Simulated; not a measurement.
# In2Ca2O8, PBEsol: a self-consistent calculation at fixed positions

Program: an electronic-structure code (development build), plane waves with its own PAW datasets. The cell is a known structure type with other elements put in, at an estimated volume. It was generated, and needn't be a real material.

## Input

Lengths are in Å, energies in eV and positions fractional. Keys for the starting density, mixing and convergence are left out.

```yaml
crystal:
  lattice:
    - [5.351066, 0.0, 0.0]
    - [0.0, 6.003201, 0.0]
    - [-0.099199, 0.0, 5.02917]
  atoms:
    - { symbol: In, position: [0.25, 0.3175, 0.5] }
    - { symbol: In, position: [0.75, 0.6825, 0.5] }
    - { symbol: Ca, position: [0.25, 0.8221, 0.0] }
    - { symbol: Ca, position: [0.75, 0.1779, 0.0] }
    - { symbol: O, position: [0.901, 0.382, 0.26] }
    - { symbol: O, position: [0.599, 0.382, 0.74] }
    - { symbol: O, position: [0.099, 0.618, 0.74] }
    - { symbol: O, position: [0.401, 0.618, 0.26] }
    - { symbol: O, position: [0.438, 0.102, 0.217] }
    - { symbol: O, position: [0.062, 0.102, 0.783] }
    - { symbol: O, position: [0.562, 0.898, 0.783] }
    - { symbol: O, position: [0.938, 0.898, 0.217] }
kpoints:
  mp_grid: { grid: [4, 3, 4], shift: [0.0, 0.0, 0.5] }
magnetization:
  spin_polarized: false
scf:
  occupations: { method: fermi_dirac, width: 0.0858 }
  lower_state_search: "off"
hamiltonian:
  pseudopotentials: { kind: paw }
  xc: pbesol
basis:
  ecutwfc: 420
```

## Result

- Free energy: -19113.1156 eV per cell, -1592.7596 eV per atom (its zero depends on the PAW datasets)
- Energy extrapolated to zero smearing: -19112.8445 eV per cell
- Valence electrons: 94
- k-points at the start of the run: 16
- Spin: not polarised

Electrons near each atom are the smooth valence density's integral over a sphere (radii in Å: In 1.40, Ca 1.40, O 0.95). The spheres may overlap, only waves up to 11 Å⁻¹ are summed, and the values aren't ionic charges.

| Atom | Electrons |
|---|---|
| In 1 | 11.41 |
| In 2 | 11.41 |
| Ca 3 | 9.58 |
| Ca 4 | 9.58 |
| O 5 | 5.49 |
| O 6 | 5.49 |
| O 7 | 5.49 |
| O 8 | 5.49 |
| O 9 | 5.46 |
| O 10 | 5.46 |
| O 11 | 5.46 |
| O 12 | 5.46 |

Long-wave Fourier components of the smooth valence density, as its integral over the cell times exp(-iG·r), in electrons:

| h k l | d, Å | Re | Im |
|---|---|---|---|
| 0 1 0 | 6.003 | -0.21 | 0.00 |
| 0 0 1 | 5.029 | -1.62 | 0.00 |
| 1 1 0 | 3.994 | -0.60 | 0.00 |
| 1 -1 0 | 3.994 | 0.60 | 0.00 |
| 0 1 1 | 3.855 | 17.6 | 0.00 |
| 0 1 -1 | 3.855 | 17.6 | 0.00 |
| 1 1 -1 | 3.150 | 23.7 | 0.00 |
| 1 -1 -1 | 3.150 | -23.7 | 0.00 |
| 1 1 1 | 3.106 | 23.1 | 0.00 |
| 1 -1 1 | 3.106 | -23.1 | 0.00 |
| 0 2 0 | 3.002 | -10.4 | 0.00 |
| 2 0 0 | 2.675 | -7.16 | 0.00 |
| 1 2 0 | 2.618 | 2.93 | 0.00 |
| 1 -2 0 | 2.618 | -2.93 | 0.00 |

This state isn't known to be the ground state.
